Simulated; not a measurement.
# HgS4Cu, r2SCAN +U: a self-consistent calculation at fixed positions

Program: an electronic-structure code (development build), plane waves with its own PAW datasets. The cell is a known structure type with other elements put in, at an estimated volume. It was generated, and needn't be a real material.

## Input

Lengths are in Å, energies in eV and positions fractional. Keys for the starting density, mixing and convergence are left out.

```yaml
crystal:
  lattice:
    - [0.0, 0.0, 4.197967]
    - [5.564972, -5.564972, 2.098983]
    - [5.564972, 5.564972, -2.098983]
  atoms:
    - { symbol: Hg, position: [0.0, 0.0, 0.0] }
    - { symbol: S, position: [0.424, 0.014, 0.282] }
    - { symbol: S, position: [0.562, 0.282, 0.986] }
    - { symbol: S, position: [0.156, 0.986, 0.718] }
    - { symbol: S, position: [0.858, 0.718, 0.014] }
    - { symbol: Cu, position: [0.75, 0.5, 0.5], spin: 1.0 }
kpoints:
  mp_grid: { grid: [5, 3, 3], shift: [0.0, 0.5, 0.5] }
magnetization:
  spin_polarized: true
scf:
  occupations: { method: fermi_dirac, width: 0.0606 }
hamiltonian:
  pseudopotentials: { kind: paw }
  xc: r2scan
  hubbard:
    projectors: all-electron-ortho-atomic
    sites: [{ species: Cu, l: d, u_eff: 1.3 }]
    double_counting: amf
basis:
  ecutwfc: 500
```

## Result

- Free energy: -24072.0151 eV per cell, -4012.0025 eV per atom (its zero depends on the PAW datasets)
- Energy extrapolated to zero smearing: -24071.9841 eV per cell
- Valence electrons: 63
- k-points at the start of the run: 23
- Spin: collinear
- Total spin moment of the cell: about -5.0 μB

Electrons near each atom are the smooth valence density's integral over a sphere (radii in Å: Hg 1.40, S 1.32, Cu 1.40). The spheres may overlap, only waves up to 11 Å⁻¹ are summed, and the values aren't ionic charges. The spin moments are the program's own, from other spheres that don't overlap.

| Atom | Electrons | Spin moment, μB |
|---|---|---|
| Hg 1 | 18.59 | -0.12 |
| S 2 | 4.88 | -0.96 |
| S 3 | 4.88 | -0.96 |
| S 4 | 4.88 | -0.96 |
| S 5 | 4.88 | -0.96 |
| Cu 6 | 17.73 | 0.35 |

Eigenvalues of the Hubbard occupation matrices (spin up; spin down):

- Cu 6 3d: 1.00 1.00 1.00 1.00 1.00; 0.99 1.00 1.00 1.00 1.00

Long-wave Fourier components of the smooth valence density, as its integral over the cell times exp(-iG·r), in electrons:

| h k l | d, Å | Re | Im |
|---|---|---|---|
| 0 1 0 | 7.870 | 8.96 | 0.00 |
| 0 0 1 | 7.870 | 8.96 | 0.00 |
| 0 1 1 | 5.565 | 30.5 | 0.00 |
| 0 1 -1 | 5.565 | 30.5 | 0.00 |
| 0 2 0 | 3.935 | 31.3 | 0.00 |
| 0 0 2 | 3.935 | 31.3 | 0.00 |
| 1 0 0 | 3.928 | 12.6 | 15.5 |
| 1 0 -1 | 3.928 | 12.6 | -15.5 |
| 1 1 0 | 3.928 | 12.6 | -15.5 |
| 1 1 -1 | 3.928 | 12.6 | 15.5 |
| 0 2 1 | 3.520 | -9.86 | 0.00 |
| 0 1 2 | 3.520 | -7.27 | 0.00 |
| 0 2 -1 | 3.520 | -7.27 | 0.00 |
| 0 1 -2 | 3.520 | -9.86 | 0.00 |

This state isn't known to be the ground state.
